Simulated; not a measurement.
# F12Ag2Ru2Sc, PBE: a self-consistent calculation at fixed positions

Program: an electronic-structure code (development build), plane waves with its own PAW datasets. The cell is a crystal's, with a point defect. It was generated, and needn't be a real material.

## Input

Lengths are in Å, energies in eV and positions fractional. Keys for the starting density, mixing and convergence are left out.

```yaml
crystal:
  lattice:
    - [2.476298, 4.492127, -0.034041]
    - [-5.232276, 0.041235, 0.038425]
    - [-2.423766, -1.336458, 10.093409]
  atoms:
    - { symbol: F, position: [0.360272, 0.968199, 0.128021] }
    - { symbol: F, position: [0.668752, 0.049242, 0.872991] }
    - { symbol: F, position: [0.02938, 0.460367, 0.368446] }
    - { symbol: F, position: [0.982981, 0.49989, 0.654075] }
    - { symbol: Ag, position: [0.489737, 0.452029, 0.514397] }
    - { symbol: F, position: [0.755223, 0.862112, 0.350777] }
    - { symbol: F, position: [0.248948, 0.134622, 0.649014] }
    - { symbol: Ag, position: [0.0184, 0.99906, 0.020168] }
    - { symbol: F, position: [0.398398, 0.15409, 0.367931] }
    - { symbol: F, position: [0.569736, 0.845107, 0.628863] }
    - { symbol: F, position: [0.983222, 0.24177, 0.129433] }
    - { symbol: F, position: [0.054765, 0.732312, 0.86072] }
    - { symbol: F, position: [0.650945, 0.551928, 0.148706] }
    - { symbol: F, position: [0.364339, 0.44907, 0.859066] }
    - { symbol: Ru, position: [0.682495, 0.191416, 0.255838] }
    - { symbol: Ru, position: [0.286131, 0.776135, 0.750988] }
    - { symbol: Sc, position: [0.243859, 0.597024, 0.011392] }
kpoints:
  mp_grid: { grid: [4, 4, 2], shift: [0.5, 0.5, 0.5] }
magnetization:
  spin_polarized: false
scf:
  occupations: { method: fermi_dirac }
  lower_state_search: "off"
hamiltonian:
  pseudopotentials: { kind: paw }
  xc: pbe
basis:
  ecutwfc: 420
```

## Result

- Free energy: -38768.5570 eV per cell, -2280.5034 eV per atom (its zero depends on the PAW datasets)
- Energy extrapolated to zero smearing: -38768.2994 eV per cell
- Valence electrons: 165
- k-points at the start of the run: 16
- Spin: not polarised

Electrons near each atom are the smooth valence density's integral over a sphere (radii in Å: F 0.96, Ag 1.40, Ru 1.40, Sc 1.40). The spheres may overlap, only waves up to 11 Å⁻¹ are summed, and the values aren't ionic charges.

| Atom | Electrons |
|---|---|
| F 1 | 6.82 |
| F 2 | 6.67 |
| F 3 | 6.63 |
| F 4 | 6.70 |
| Ag 5 | 17.84 |
| F 6 | 6.66 |
| F 7 | 6.70 |
| Ag 8 | 18.43 |
| F 9 | 6.65 |
| F 10 | 6.64 |
| F 11 | 6.78 |
| F 12 | 6.94 |
| F 13 | 6.70 |
| F 14 | 6.70 |
| Ru 15 | 15.40 |
| Ru 16 | 16.14 |
| Sc 17 | 10.02 |

Long-wave Fourier components of the smooth valence density, as its integral over the cell times exp(-iG·r), in electrons:

| h k l | d, Å | Re | Im |
|---|---|---|---|
| 0 0 1 | 10.070 | 10.4 | -0.79 |
| 0 0 2 | 5.035 | 1.36 | -6.42 |
| 0 1 0 | 4.550 | 3.39 | -1.40 |
| 1 0 0 | 4.469 | -8.33 | -13.5 |
| 0 1 1 | 4.401 | -5.41 | 3.14 |
| 1 -1 -1 | 4.394 | -0.32 | 11.3 |
| 1 0 -1 | 4.309 | 0.03 | -7.72 |
| 1 -1 0 | 4.282 | -3.76 | 3.18 |
| 0 1 -1 | 3.932 | 47.1 | 15.4 |
| 1 0 1 | 3.892 | 54.2 | -8.62 |
| 1 -1 -2 | 3.814 | 45.6 | 8.74 |
| 0 1 2 | 3.660 | -10.7 | -2.72 |
| 1 -1 1 | 3.603 | -6.89 | 3.21 |
| 1 0 -2 | 3.596 | 9.42 | -8.62 |

This state isn't known to be the ground state.
